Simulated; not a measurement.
# Te4Au2Cl2, PBE: a self-consistent calculation at fixed positions

Program: an electronic-structure code (development build), plane waves with its own PAW datasets. The cell is strained, with displaced atoms. It was generated, and needn't be a real material.

## Input

Lengths are in Å, energies in eV and positions fractional. Keys for the starting density, mixing and convergence are left out.

```yaml
crystal:
  lattice:
    - [4.061168, 0.013243, 0.010991]
    - [2.011037, -6.003775, 0.023103]
    - [-0.023986, 0.026033, -8.852781]
  atoms:
    - { symbol: Te, position: [0.650116, 0.792514, 0.935683] }
    - { symbol: Te, position: [0.298703, 0.279744, 0.487748] }
    - { symbol: Te, position: [0.378792, 0.218264, 0.063478] }
    - { symbol: Te, position: [0.611367, 0.743277, 0.580976] }
    - { symbol: Au, position: [0.137202, 0.835246, 0.760416] }
    - { symbol: Au, position: [0.895994, 0.16639, 0.266348] }
    - { symbol: Cl, position: [0.957164, 0.263263, 0.759906] }
    - { symbol: Cl, position: [0.086229, 0.646514, 0.246865] }
kpoints:
  mp_grid: { grid: [5, 3, 2], shift: [0.5, 0.0, 0.0] }
magnetization:
  spin_polarized: false
scf:
  occupations: { method: fermi_dirac }
  lower_state_search: "off"
hamiltonian:
  pseudopotentials: { kind: paw }
  xc: pbe
basis:
  ecutwfc: 420
```

## Result

- Free energy: -56377.7800 eV per cell, -7047.2225 eV per atom (its zero depends on the PAW datasets)
- Energy extrapolated to zero smearing: -56377.7421 eV per cell
- Valence electrons: 116
- k-points at the start of the run: 16
- Spin: not polarised

Electrons near each atom are the smooth valence density's integral over a sphere (radii in Å: Te 1.40, Au 1.40, Cl 1.28). The spheres may overlap, only waves up to 11 Å⁻¹ are summed, and the values aren't ionic charges.

| Atom | Electrons |
|---|---|
| Te 1 | 14.16 |
| Te 2 | 13.86 |
| Te 3 | 14.00 |
| Te 4 | 14.10 |
| Au 5 | 18.15 |
| Au 6 | 17.77 |
| Cl 7 | 6.20 |
| Cl 8 | 6.12 |

Long-wave Fourier components of the smooth valence density, as its integral over the cell times exp(-iG·r), in electrons:

| h k l | d, Å | Re | Im |
|---|---|---|---|
| 0 0 1 | 8.853 | -0.58 | 6.11 |
| 0 1 0 | 6.010 | 15.9 | -1.22 |
| 0 1 -1 | 4.986 | 41.8 | -0.12 |
| 0 1 1 | 4.959 | -26.1 | 6.41 |
| 0 0 2 | 4.426 | -4.77 | -2.88 |
| 1 0 0 | 3.855 | 1.91 | -5.32 |
| 1 1 0 | 3.840 | -9.24 | -4.00 |
| 0 1 -2 | 3.574 | -6.34 | -7.12 |
| 0 1 2 | 3.554 | -11.7 | -1.30 |
| 1 0 -1 | 3.539 | -7.21 | 8.36 |
| 1 1 -1 | 3.532 | -11.8 | 5.85 |
| 1 0 1 | 3.530 | 1.75 | -0.88 |
| 1 1 1 | 3.514 | 6.70 | 4.06 |
| 0 2 0 | 3.005 | -50.5 | 0.97 |

This state isn't known to be the ground state.
